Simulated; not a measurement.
# MgAu3, r2SCAN with spin-orbit coupling: a self-consistent calculation at fixed positions

Program: an electronic-structure code (development build), plane waves with its own PAW datasets. The cell is a known structure type with other elements put in, then strained and with its atoms displaced. It was generated, and needn't be a real material.

## Input

Lengths are in Å, energies in eV and positions fractional. Keys for the starting density, mixing and convergence are left out.

```yaml
crystal:
  lattice:
    - [4.089385, -0.000158, 0.004173]
    - [-0.000158, 4.089514, 0.000307]
    - [0.004001, 0.000294, 3.918225]
  atoms:
    - { symbol: Mg, position: [0.0478, 0.973999, 0.036418] }
    - { symbol: Au, position: [0.572306, 0.4256, 0.041178] }
    - { symbol: Au, position: [0.929613, 0.50012, 0.584835] }
    - { symbol: Au, position: [0.451197, 0.022111, 0.52592] }
kpoints:
  mp_grid: { grid: [5, 5, 5], shift: [0.5, 0.5, 0.5] }
magnetization:
  noncollinear: true
  spin_orbit: true
scf:
  occupations: { method: fermi_dirac, width: 0.0145 }
hamiltonian:
  pseudopotentials: { kind: paw_fr }
  xc: r2scan
basis:
  ecutwfc: 500
```

## Result

- Free energy: -41341.7401 eV per cell, -10335.4350 eV per atom (its zero depends on the PAW datasets)
- Energy extrapolated to zero smearing: -41341.7395 eV per cell
- Valence electrons: 67
- k-points at the start of the run: 63
- Spin: spinor wavefunctions, with every site's spin moment under 0.01 μB

Electrons near each atom are the smooth valence density's integral over a sphere (radii in Å: Mg 1.40, Au 1.40). The spheres may overlap, only waves up to 11 Å⁻¹ are summed, and the values aren't ionic charges.

| Atom | Electrons |
|---|---|
| Mg 1 | 9.25 |
| Au 2 | 18.29 |
| Au 3 | 18.21 |
| Au 4 | 18.09 |

Long-wave Fourier components of the smooth valence density, as its integral over the cell times exp(-iG·r), in electrons:

| h k l | d, Å | Re | Im |
|---|---|---|---|
| 0 1 0 | 4.090 | -5.14 | -7.21 |
| 1 0 0 | 4.089 | -6.06 | 5.76 |
| 0 0 1 | 3.918 | -4.80 | 4.09 |
| 1 -1 0 | 2.892 | -7.42 | -22.0 |
| 1 1 0 | 2.892 | -3.21 | -7.58 |
| 1 0 1 | 2.832 | -2.52 | 6.48 |
| 0 1 1 | 2.829 | -5.05 | -5.17 |
| 0 1 -1 | 2.829 | -3.45 | 0.61 |
| 1 0 -1 | 2.826 | -0.34 | -2.49 |
| 1 1 1 | 2.328 | 32.1 | -5.15 |
| 1 -1 1 | 2.328 | 25.4 | -10.5 |
| 1 -1 -1 | 2.325 | 25.2 | 5.46 |
| 1 1 -1 | 2.325 | 28.1 | 13.1 |
| 0 2 0 | 2.045 | 24.1 | 5.71 |

This state isn't known to be the ground state.
